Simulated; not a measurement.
# Cd2Se4O10, r2SCAN: a self-consistent calculation at fixed positions

Program: an electronic-structure code (development build), plane waves with its own PAW datasets. The cell is strained, with displaced atoms. It was generated, and needn't be a real material.

## Input

Lengths are in Å, energies in eV and positions fractional. Keys for the starting density, mixing and convergence are left out.

```yaml
crystal:
  lattice:
    - [3.785323, 5.661801, -0.180827]
    - [4.302962, -6.028753, -0.37856]
    - [3.342774, -0.226703, -5.710138]
  atoms:
    - { symbol: Cd, position: [0.61171, 0.437732, 0.745688] }
    - { symbol: Cd, position: [0.408262, 0.596028, 0.25268] }
    - { symbol: Se, position: [0.291172, 0.004782, 0.399065] }
    - { symbol: Se, position: [0.996374, 0.722741, 0.097546] }
    - { symbol: Se, position: [0.720243, 0.987863, 0.610885] }
    - { symbol: Se, position: [0.017221, 0.300746, 0.861295] }
    - { symbol: O, position: [0.476317, 0.926685, 0.257592] }
    - { symbol: O, position: [0.076559, 0.529856, 0.23128] }
    - { symbol: O, position: [0.525737, 0.104695, 0.711021] }
    - { symbol: O, position: [0.923745, 0.484076, 0.749539] }
    - { symbol: O, position: [0.433401, 0.295092, 0.182953] }
    - { symbol: O, position: [0.745113, 0.602384, 0.312989] }
    - { symbol: O, position: [0.599561, 0.720853, 0.839946] }
    - { symbol: O, position: [0.255394, 0.394319, 0.675735] }
    - { symbol: O, position: [0.063399, 0.897159, 0.260921] }
    - { symbol: O, position: [0.898654, 0.079607, 0.74864] }
kpoints:
  mp_grid: { grid: [3, 3, 4], shift: [0.5, 0.0, 0.5] }
magnetization:
  spin_polarized: false
scf:
  occupations: { method: fermi_dirac }
  lower_state_search: "off"
hamiltonian:
  pseudopotentials: { kind: paw }
  xc: r2scan
basis:
  ecutwfc: 500
```

## Result

- Free energy: -44119.2967 eV per cell, -2757.4560 eV per atom (its zero depends on the PAW datasets)
- Energy extrapolated to zero smearing: -44119.2967 eV per cell
- Valence electrons: 164
- k-points at the start of the run: 18
- Spin: not polarised

Electrons near each atom are the smooth valence density's integral over a sphere (radii in Å: Cd 1.40, Se 1.40, O 0.95). The spheres may overlap, only waves up to 11 Å⁻¹ are summed, and the values aren't ionic charges.

| Atom | Electrons |
|---|---|
| Cd 1 | 18.54 |
| Cd 2 | 18.52 |
| Se 3 | 15.63 |
| Se 4 | 16.60 |
| Se 5 | 15.91 |
| Se 6 | 17.16 |
| O 7 | 5.66 |
| O 8 | 5.71 |
| O 9 | 5.53 |
| O 10 | 5.78 |
| O 11 | 5.65 |
| O 12 | 5.94 |
| O 13 | 5.75 |
| O 14 | 6.14 |
| O 15 | 5.57 |
| O 16 | 5.69 |

Long-wave Fourier components of the smooth valence density, as its integral over the cell times exp(-iG·r), in electrons:

| h k l | d, Å | Re | Im |
|---|---|---|---|
| 0 1 0 | 5.960 | -13.3 | 4.67 |
| 1 -1 0 | 5.826 | 4.04 | -1.02 |
| 0 1 1 | 5.759 | 18.1 | 1.28 |
| 1 0 0 | 5.654 | -8.01 | 3.06 |
| 0 0 1 | 5.465 | -3.06 | 2.46 |
| 1 0 1 | 5.359 | -20.0 | 4.87 |
| 1 -1 -1 | 4.035 | 19.2 | -2.04 |
| 1 1 1 | 4.034 | 6.91 | -1.84 |
| 1 -1 1 | 3.938 | -16.9 | 0.65 |
| 0 2 1 | 3.469 | -61.4 | 4.99 |
| 1 -2 0 | 3.452 | -22.5 | -1.73 |
| 1 -2 -1 | 3.442 | 25.1 | 2.92 |
| 1 1 0 | 3.344 | 1.39 | -0.60 |
| 0 1 -1 | 3.277 | -55.9 | 5.22 |

This state isn't known to be the ground state.
